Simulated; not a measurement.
# Gd2Ni4Si2C2, PBE: a self-consistent calculation at fixed positions

Program: an electronic-structure code (development build), plane waves with its own PAW datasets. The cell is a known structure type with other elements put in, at an estimated volume. It was generated, and needn't be a real material.

## Input

Lengths are in Å, energies in eV and positions fractional. Keys for the starting density, mixing and convergence are left out.

```yaml
crystal:
  lattice:
    - [3.75359498, 0.0, 0.0]
    - [1.87679749, -5.42409215, 0.0]
    - [0.0, 0.0, -7.01422504]
  atoms:
    - { symbol: Gd, position: [0.04809, 0.90382, 0.75] }
    - { symbol: Gd, position: [0.95191, 0.09618, 0.25] }
    - { symbol: Ni, position: [0.66488, 0.67024, 0.44238] }
    - { symbol: Ni, position: [0.33512, 0.32976, 0.94238] }
    - { symbol: Ni, position: [0.33512, 0.32976, 0.55762] }
    - { symbol: Ni, position: [0.66488, 0.67024, 0.05762] }
    - { symbol: Si, position: [0.76927, 0.46146, 0.75] }
    - { symbol: Si, position: [0.23073, 0.53854, 0.25] }
    - { symbol: C, position: [0.5, 0.0, 0.0] }
    - { symbol: C, position: [0.5, 0.0, 0.5] }
kpoints:
  mp_grid: { grid: [5, 4, 3], shift: [0.5, 0.5, 0.5] }
magnetization:
  spin_polarized: true
scf:
  occupations: { method: fermi_dirac, width: 0.0299 }
hamiltonian:
  pseudopotentials: { kind: paw }
  xc: pbe
basis:
  ecutwfc: 420
```

## Result

- Free energy: -43801.2696 eV per cell, -4380.1270 eV per atom (its zero depends on the PAW datasets)
- Energy extrapolated to zero smearing: -43801.2568 eV per cell
- Valence electrons: 124
- k-points at the start of the run: 20
- Spin: collinear
- Total spin moment of the cell: about 14.8 μB

Electrons near each atom are the smooth valence density's integral over a sphere (radii in Å: Gd 1.40, Ni 1.38, Si 1.40, C 1.06). The spheres may overlap, only waves up to 11 Å⁻¹ are summed, and the values aren't ionic charges. The spin moments are the program's own, from other spheres that don't overlap.

| Atom | Electrons | Spin moment, μB |
|---|---|---|
| Gd 1 | 15.78 | 6.91 |
| Gd 2 | 15.78 | 6.91 |
| Ni 3 | 18.06 | 0.14 |
| Ni 4 | 18.06 | 0.14 |
| Ni 5 | 18.06 | 0.14 |
| Ni 6 | 18.06 | 0.14 |
| Si 7 | 3.54 | 0.00 |
| Si 8 | 3.54 | 0.00 |
| C 9 | 3.82 | 0.02 |
| C 10 | 3.82 | 0.02 |

Long-wave Fourier components of the smooth valence density, as its integral over the cell times exp(-iG·r), in electrons:

| h k l | d, Å | Re | Im |
|---|---|---|---|
| 0 1 0 | 5.424 | -5.59 | 0.00 |
| 0 1 1 | 4.291 | 5.21 | 0.00 |
| 0 1 -1 | 4.291 | -5.21 | 0.00 |
| 1 0 0 | 3.547 | -12.3 | 0.00 |
| 1 1 0 | 3.547 | -12.3 | 0.00 |
| 0 0 2 | 3.507 | 22.4 | 0.00 |
| 1 0 1 | 3.166 | 21.0 | 0.00 |
| 1 0 -1 | 3.166 | -21.0 | 0.00 |
| 1 1 1 | 3.166 | -21.0 | 0.00 |
| 1 1 -1 | 3.166 | 21.0 | 0.00 |
| 0 1 2 | 2.945 | -29.7 | 0.00 |
| 0 1 -2 | 2.945 | -29.7 | 0.00 |
| 0 2 0 | 2.712 | -15.6 | 0.00 |
| 1 2 0 | 2.604 | 57.1 | 0.00 |

This state isn't known to be the ground state.
